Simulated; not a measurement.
# Cr2F10Ca2, r2SCAN: a self-consistent calculation at fixed positions

Program: an electronic-structure code (development build), plane waves with its own PAW datasets. The cell is strained, with displaced atoms. It was generated, and needn't be a real material.

## Input

Lengths are in Å, energies in eV and positions fractional. Keys for the starting density, mixing and convergence are left out.

```yaml
crystal:
  lattice:
    - [4.550653, 3.25581, -0.002317]
    - [4.550654, -3.255811, -0.014795]
    - [3.33252, -0.013071, -6.805708]
  atoms:
    - { symbol: Cr, position: [0.981416, 0.006732, 0.013448] }
    - { symbol: Cr, position: [0.020272, 0.982961, 0.511735] }
    - { symbol: F, position: [0.788999, 0.782416, 0.128692] }
    - { symbol: F, position: [0.191605, 0.262549, 0.360648] }
    - { symbol: F, position: [0.264996, 0.183562, 0.893139] }
    - { symbol: F, position: [0.804765, 0.724904, 0.61623] }
    - { symbol: Ca, position: [0.535712, 0.456848, 0.746147] }
    - { symbol: Ca, position: [0.464882, 0.553493, 0.249122] }
    - { symbol: F, position: [0.713389, 0.305088, 0.044832] }
    - { symbol: F, position: [0.694029, 0.255336, 0.488709] }
    - { symbol: F, position: [0.307652, 0.675146, 0.952] }
    - { symbol: F, position: [0.313367, 0.713131, 0.517505] }
    - { symbol: F, position: [0.957223, 0.024609, 0.746398] }
    - { symbol: F, position: [0.052368, 0.905414, 0.264573] }
kpoints:
  mp_grid: { grid: [4, 4, 3], shift: [0.0, 0.5, 0.5] }
magnetization:
  spin_polarized: false
scf:
  occupations: { method: gaussian, width: 0.2824 }
  lower_state_search: "off"
hamiltonian:
  pseudopotentials: { kind: paw }
  xc: r2scan
basis:
  ecutwfc: 500
```

## Result

- Free energy: -18520.7459 eV per cell, -1322.9104 eV per atom (its zero depends on the PAW datasets)
- Energy extrapolated to zero smearing: -18520.3997 eV per cell
- Valence electrons: 118
- k-points at the start of the run: 24
- Spin: not polarised

Electrons near each atom are the smooth valence density's integral over a sphere (radii in Å: Cr 1.40, F 0.96, Ca 1.40). The spheres may overlap, only waves up to 11 Å⁻¹ are summed, and the values aren't ionic charges.

| Atom | Electrons |
|---|---|
| Cr 1 | 14.47 |
| Cr 2 | 14.50 |
| F 3 | 6.81 |
| F 4 | 6.74 |
| F 5 | 6.75 |
| F 6 | 6.75 |
| Ca 7 | 8.57 |
| Ca 8 | 8.42 |
| F 9 | 6.77 |
| F 10 | 6.75 |
| F 11 | 6.75 |
| F 12 | 6.80 |
| F 13 | 6.80 |
| F 14 | 6.78 |

Long-wave Fourier components of the smooth valence density, as its integral over the cell times exp(-iG·r), in electrons:

| h k l | d, Å | Re | Im |
|---|---|---|---|
| 0 0 1 | 6.799 | -0.87 | -1.04 |
| 1 0 0 | 5.095 | 17.5 | -0.28 |
| 0 1 0 | 5.087 | 15.9 | 3.70 |
| 0 1 1 | 4.757 | 3.62 | -2.20 |
| 1 0 1 | 4.745 | -4.32 | -0.82 |
| 1 1 1 | 4.481 | -0.27 | 1.85 |
| 1 1 0 | 4.083 | 47.9 | 3.43 |
| 1 0 -1 | 3.630 | 0.20 | 3.42 |
| 0 1 -1 | 3.619 | -2.46 | -3.38 |
| 1 1 2 | 3.473 | 22.1 | -3.48 |
| 0 0 2 | 3.400 | 17.6 | -3.09 |
| 0 1 2 | 3.279 | 32.9 | -3.14 |
| 1 0 2 | 3.269 | 38.9 | -3.36 |
| 1 -1 0 | 3.256 | 40.2 | -3.61 |

This state isn't known to be the ground state.
